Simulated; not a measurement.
# Na4Br8Cr2, r2SCAN +U: a self-consistent calculation at fixed positions

Program: an electronic-structure code (development build), plane waves with its own PAW datasets. The cell is a known structure type with other elements put in, then strained and with its atoms displaced. It was generated, and needn't be a real material.

## Input

Lengths are in Å, energies in eV and positions fractional. Keys for the starting density, mixing and convergence are left out.

```yaml
crystal:
  lattice:
    - [4.05137, 0.068217, -0.078635]
    - [0.200641, 11.30893, 0.098252]
    - [-0.44662, 0.053777, 6.973331]
  atoms:
    - { symbol: Na, position: [0.529148, 0.179148, 0.450775] }
    - { symbol: Na, position: [0.461121, 0.670029, 0.080163] }
    - { symbol: Na, position: [0.464802, 0.821256, 0.625125] }
    - { symbol: Na, position: [0.511987, 0.322779, 0.924724] }
    - { symbol: Br, position: [0.970697, 0.210335, 0.127417] }
    - { symbol: Br, position: [0.978039, 0.700377, 0.380961] }
    - { symbol: Br, position: [0.986095, 0.800573, 0.889663] }
    - { symbol: Br, position: [0.984165, 0.309861, 0.580769] }
    - { symbol: Cr, position: [0.006821, 0.984039, 0.999658] }
    - { symbol: Cr, position: [0.986116, 0.500984, 0.516678] }
    - { symbol: Br, position: [0.438775, 0.95894, 0.248092] }
    - { symbol: Br, position: [0.530628, 0.448547, 0.244772] }
    - { symbol: Br, position: [0.558168, 0.03565, 0.760839] }
    - { symbol: Br, position: [0.435781, 0.554006, 0.744568] }
kpoints:
  mp_grid: { grid: [5, 2, 3], shift: [0.5, 0.5, 0.0] }
magnetization:
  spin_polarized: false
scf:
  occupations: { method: methfessel_paxton, width: 0.0504 }
  lower_state_search: "off"
hamiltonian:
  pseudopotentials: { kind: paw }
  xc: r2scan
  hubbard:
    projectors: all-electron-ortho-atomic
    sites: [{ species: Cr, l: d, u_eff: 5.79 }]
basis:
  ecutwfc: 500
```

## Result

- Free energy: -35069.5300 eV per cell, -2504.9664 eV per atom (its zero depends on the PAW datasets)
- Energy extrapolated to zero smearing: -35069.5300 eV per cell
- Valence electrons: 120
- k-points at the start of the run: 15
- Spin: not polarised

Electrons near each atom are the smooth valence density's integral over a sphere (radii in Å: Na 1.40, Br 1.40, Cr 1.40). The spheres may overlap, only waves up to 11 Å⁻¹ are summed, and the values aren't ionic charges.

| Atom | Electrons |
|---|---|
| Na 1 | 8.39 |
| Na 2 | 8.37 |
| Na 3 | 8.36 |
| Na 4 | 8.36 |
| Br 5 | 6.21 |
| Br 6 | 6.25 |
| Br 7 | 6.39 |
| Br 8 | 6.39 |
| Cr 9 | 13.27 |
| Cr 10 | 13.28 |
| Br 11 | 6.25 |
| Br 12 | 6.22 |
| Br 13 | 6.27 |
| Br 14 | 6.26 |

Eigenvalues of the Hubbard occupation matrices (for one spin):

- Cr 9 3d: 0.04 0.09 0.23 0.99 0.99
- Cr 10 3d: 0.05 0.09 0.23 0.99 0.99

Long-wave Fourier components of the smooth valence density, as its integral over the cell times exp(-iG·r), in electrons:

| h k l | d, Å | Re | Im |
|---|---|---|---|
| 0 1 0 | 11.303 | -1.02 | 1.55 |
| 0 0 1 | 6.963 | 0.59 | 2.65 |
| 0 1 1 | 5.977 | 15.2 | 4.18 |
| 0 1 -1 | 5.880 | 20.7 | 2.58 |
| 0 2 0 | 5.651 | 5.45 | 3.25 |
| 0 2 1 | 4.427 | -8.07 | 4.09 |
| 0 2 -1 | 4.349 | 8.85 | 2.74 |
| 1 0 0 | 4.036 | -6.43 | 0.22 |
| 1 1 0 | 3.845 | 6.42 | 1.25 |
| 0 3 0 | 3.768 | 2.29 | 4.76 |
| 1 -1 0 | 3.759 | -6.49 | -1.62 |
| 1 0 -1 | 3.626 | -1.80 | 0.00 |
| 0 0 2 | 3.481 | 21.7 | -4.92 |
| 1 1 -1 | 3.476 | 37.0 | 4.19 |

This state isn't known to be the ground state.
